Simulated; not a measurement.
# Ba2O6NaIr, PBEsol: a self-consistent calculation at fixed positions

Program: an electronic-structure code (development build), plane waves with its own PAW datasets. The cell is a known structure type with other elements put in, then strained and with its atoms displaced. It was generated, and needn't be a real material.

## Input

Lengths are in Å, energies in eV and positions fractional. Keys for the starting density, mixing and convergence are left out.

```yaml
crystal:
  lattice:
    - [-0.036685, 4.023353, 3.915506]
    - [4.080514, -0.184474, 4.063295]
    - [4.071711, 4.162338, -0.17567]
  atoms:
    - { symbol: Ba, position: [0.274097, 0.2565, 0.262026] }
    - { symbol: Ba, position: [0.789907, 0.733997, 0.714869] }
    - { symbol: O, position: [0.786179, 0.23079, 0.20556] }
    - { symbol: O, position: [0.216476, 0.785195, 0.237994] }
    - { symbol: O, position: [0.240995, 0.793063, 0.7687] }
    - { symbol: O, position: [0.756896, 0.211705, 0.775184] }
    - { symbol: O, position: [0.24511, 0.238262, 0.771877] }
    - { symbol: O, position: [0.773415, 0.763206, 0.221258] }
    - { symbol: Na, position: [0.450133, 0.511606, 0.523102] }
    - { symbol: Ir, position: [0.973217, 0.031592, 0.987629] }
kpoints:
  mp_grid: { grid: [4, 4, 4], shift: [0.0, 0.0, 0.0] }
magnetization:
  spin_polarized: false
scf:
  occupations: { method: tetrahedron }
  lower_state_search: "off"
hamiltonian:
  pseudopotentials: { kind: paw }
  xc: pbesol
basis:
  ecutwfc: 420
```

## Result

- Free energy: -28366.7631 eV per cell, -2836.6763 eV per atom (its zero depends on the PAW datasets)
- Valence electrons: 82
- k-points at the start of the run: 36
- Spin: not polarised

Electrons near each atom are the smooth valence density's integral over a sphere (radii in Å: Ba 1.40, O 0.95, Na 1.40, Ir 1.40). The spheres may overlap, only waves up to 11 Å⁻¹ are summed, and the values aren't ionic charges.

| Atom | Electrons |
|---|---|
| Ba 1 | 7.37 |
| Ba 2 | 7.38 |
| O 3 | 5.81 |
| O 4 | 5.60 |
| O 5 | 5.67 |
| O 6 | 5.72 |
| O 7 | 5.65 |
| O 8 | 5.61 |
| Na 9 | 8.86 |
| Ir 10 | 17.56 |

Long-wave Fourier components of the smooth valence density, as its integral over the cell times exp(-iG·r), in electrons:

| h k l | d, Å | Re | Im |
|---|---|---|---|
| 0 1 0 | 4.882 | 9.81 | -2.03 |
| 0 0 1 | 4.870 | 8.77 | 2.15 |
| 1 0 0 | 4.657 | 9.86 | -0.58 |
| 1 1 1 | 4.602 | 10.1 | -0.58 |
| 1 0 1 | 4.175 | 19.2 | 4.79 |
| 0 1 1 | 4.094 | 20.1 | -4.36 |
| 1 1 0 | 4.068 | 19.0 | 3.17 |
| 0 1 -1 | 3.035 | 14.6 | -4.05 |
| 1 -1 0 | 2.940 | 13.5 | 3.38 |
| 1 1 2 | 2.907 | 14.0 | 0.42 |
| 1 0 -1 | 2.897 | 13.3 | 5.21 |
| 1 2 1 | 2.875 | 13.9 | 0.47 |
| 2 1 1 | 2.806 | 11.9 | 1.06 |
| 1 -1 1 | 2.570 | -0.22 | 2.08 |

This state isn't known to be the ground state.
